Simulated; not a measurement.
# Mo2InO8Cs, r2SCAN with spin-orbit coupling: a self-consistent calculation at fixed positions

Program: an electronic-structure code (development build), plane waves with its own PAW datasets. The cell is a known structure type with other elements put in, then strained and with its atoms displaced. It was generated, and needn't be a real material.

## Input

Lengths are in Å, energies in eV and positions fractional. Keys for the starting density, mixing and convergence are left out.

```yaml
crystal:
  lattice:
    - [5.830188, -0.086672, -0.054602]
    - [-2.990155, 5.163194, -0.174311]
    - [-0.071554, -0.305079, 8.299938]
  atoms:
    - { symbol: Mo, position: [0.316136, 0.651396, 0.239803] }
    - { symbol: Mo, position: [0.683074, 0.338643, 0.75143] }
    - { symbol: In, position: [0.986573, 0.993269, 0.00225] }
    - { symbol: O, position: [0.340497, 0.677692, 0.491681] }
    - { symbol: O, position: [0.668219, 0.35172, 0.508781] }
    - { symbol: Cs, position: [0.991869, 0.001263, 0.506109] }
    - { symbol: O, position: [0.165508, 0.314015, 0.162862] }
    - { symbol: O, position: [0.695744, 0.832218, 0.188076] }
    - { symbol: O, position: [0.137454, 0.848806, 0.167064] }
    - { symbol: O, position: [0.306198, 0.152667, 0.842348] }
    - { symbol: O, position: [0.860028, 0.693812, 0.823181] }
    - { symbol: O, position: [0.87331, 0.162643, 0.824627] }
kpoints:
  mp_grid: { grid: [4, 4, 2], shift: [0.0, 0.5, 0.0] }
magnetization:
  noncollinear: true
  spin_orbit: true
scf:
  occupations: { method: fermi_dirac }
hamiltonian:
  pseudopotentials: { kind: paw_fr }
  xc: r2scan
basis:
  ecutwfc: 500
```

## Result

- Free energy: -25744.8419 eV per cell, -2145.4035 eV per atom (its zero depends on the PAW datasets)
- Energy extrapolated to zero smearing: -25744.8418 eV per cell
- Valence electrons: 98
- k-points at the start of the run: 16
- Spin: spinor wavefunctions, with every site's spin moment under 0.01 μB

Electrons near each atom are the smooth valence density's integral over a sphere (radii in Å: Mo 1.40, In 1.40, O 0.95, Cs 1.40). The spheres may overlap, only waves up to 11 Å⁻¹ are summed, and the values aren't ionic charges.

| Atom | Electrons |
|---|---|
| Mo 1 | 12.78 |
| Mo 2 | 12.63 |
| In 3 | 11.73 |
| O 4 | 5.42 |
| O 5 | 5.44 |
| Cs 6 | 6.70 |
| O 7 | 5.75 |
| O 8 | 5.60 |
| O 9 | 5.61 |
| O 10 | 5.56 |
| O 11 | 5.68 |
| O 12 | 5.62 |

Long-wave Fourier components of the smooth valence density, as its integral over the cell times exp(-iG·r), in electrons:

| h k l | d, Å | Re | Im |
|---|---|---|---|
| 0 0 1 | 8.280 | 9.86 | 0.05 |
| 1 -1 0 | 5.130 | 9.70 | 0.00 |
| 0 1 0 | 5.107 | 6.48 | 0.72 |
| 1 0 0 | 4.996 | 11.5 | 0.49 |
| 0 1 -1 | 4.503 | -11.3 | -1.06 |
| 1 -1 1 | 4.402 | 36.7 | -1.54 |
| 1 0 -1 | 4.385 | 38.2 | -3.04 |
| 1 -1 -1 | 4.320 | -9.64 | 1.33 |
| 0 1 1 | 4.206 | 36.4 | 0.00 |
| 1 0 1 | 4.179 | -9.63 | -0.59 |
| 0 0 2 | 4.140 | -11.6 | -1.34 |
| 0 1 -2 | 3.344 | 6.21 | -1.52 |
| 1 0 -2 | 3.276 | 13.8 | -0.72 |
| 1 -1 2 | 3.255 | 15.9 | -0.99 |

This state isn't known to be the ground state.
